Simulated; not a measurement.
# Sn6Ge2, LDA with spin-orbit coupling: a self-consistent calculation at fixed positions

Program: an electronic-structure code (development build), plane waves with its own PAW datasets. The cell is a known structure type with other elements put in, at an estimated volume, with no exact symmetry. It was generated, and needn't be a real material.

## Input

Lengths are in Å, energies in eV and positions fractional. Keys for the starting density, mixing and convergence are left out.

```yaml
crystal:
  lattice:
    - [5.58907938, -0.01328926, 0.01545974]
    - [-0.01328926, 5.6042374, -0.01153653]
    - [0.01545974, -0.01153653, 5.59798328]
  atoms:
    - { symbol: Sn, position: [0.257243, 0.007375, 0.500955] }
    - { symbol: Sn, position: [0.506661, 0.726776, 0.983646] }
    - { symbol: Sn, position: [0.736008, 4.7e-05, 0.515047] }
    - { symbol: Sn, position: [0.509174, 0.248527, 0.0118] }
    - { symbol: Sn, position: [0.007082, 0.492446, 0.743734] }
    - { symbol: Sn, position: [0.007462, 0.495852, 0.232777] }
    - { symbol: Ge, position: [0.988984, 0.976595, 0.004492] }
    - { symbol: Ge, position: [0.510258, 0.496113, 0.505441] }
kpoints:
  mp_grid: { grid: [3, 3, 3], shift: [0.0, 0.0, 0.0] }
magnetization:
  noncollinear: true
  spin_orbit: true
scf:
  occupations: { method: fermi_dirac }
hamiltonian:
  pseudopotentials: { kind: paw_fr }
  xc: lda
basis:
  ecutwfc: 420
```

## Result

- Free energy: -43719.3428 eV per cell, -5464.9179 eV per atom (its zero depends on the PAW datasets)
- Energy extrapolated to zero smearing: -43719.2793 eV per cell
- Valence electrons: 112
- k-points at the start of the run: 14
- Spin: spinor wavefunctions, with every site's spin moment under 0.01 μB

Electrons near each atom are the smooth valence density's integral over a sphere (radii in Å: Sn 1.40, Ge 1.40). The spheres may overlap, only waves up to 11 Å⁻¹ are summed, and the values aren't ionic charges.

| Atom | Electrons |
|---|---|
| Sn 1 | 12.34 |
| Sn 2 | 12.35 |
| Sn 3 | 12.35 |
| Sn 4 | 12.35 |
| Sn 5 | 12.34 |
| Sn 6 | 12.34 |
| Ge 7 | 12.75 |
| Ge 8 | 12.78 |

Long-wave Fourier components of the smooth valence density, as its integral over the cell times exp(-iG·r), in electrons:

| h k l | d, Å | Re | Im |
|---|---|---|---|
| 0 1 0 | 5.604 | -1.71 | -0.02 |
| 0 0 1 | 5.598 | 0.76 | 1.63 |
| 1 0 0 | 5.589 | -1.55 | 1.71 |
| 0 1 -1 | 3.969 | 1.56 | 2.11 |
| 1 -1 0 | 3.967 | 2.51 | -0.39 |
| 1 0 1 | 3.966 | 3.35 | 0.06 |
| 0 1 1 | 3.952 | -1.38 | 2.33 |
| 1 1 0 | 3.948 | 1.68 | 2.15 |
| 1 0 -1 | 3.944 | 5.15 | 2.08 |
| 1 -1 1 | 3.247 | -1.23 | 0.23 |
| 1 1 1 | 3.228 | 3.07 | 2.66 |
| 1 -1 -1 | 3.226 | 3.62 | -0.10 |
| 1 1 -1 | 3.225 | 1.00 | 2.65 |
| 0 2 0 | 2.802 | 33.7 | 1.21 |

This state isn't known to be the ground state.
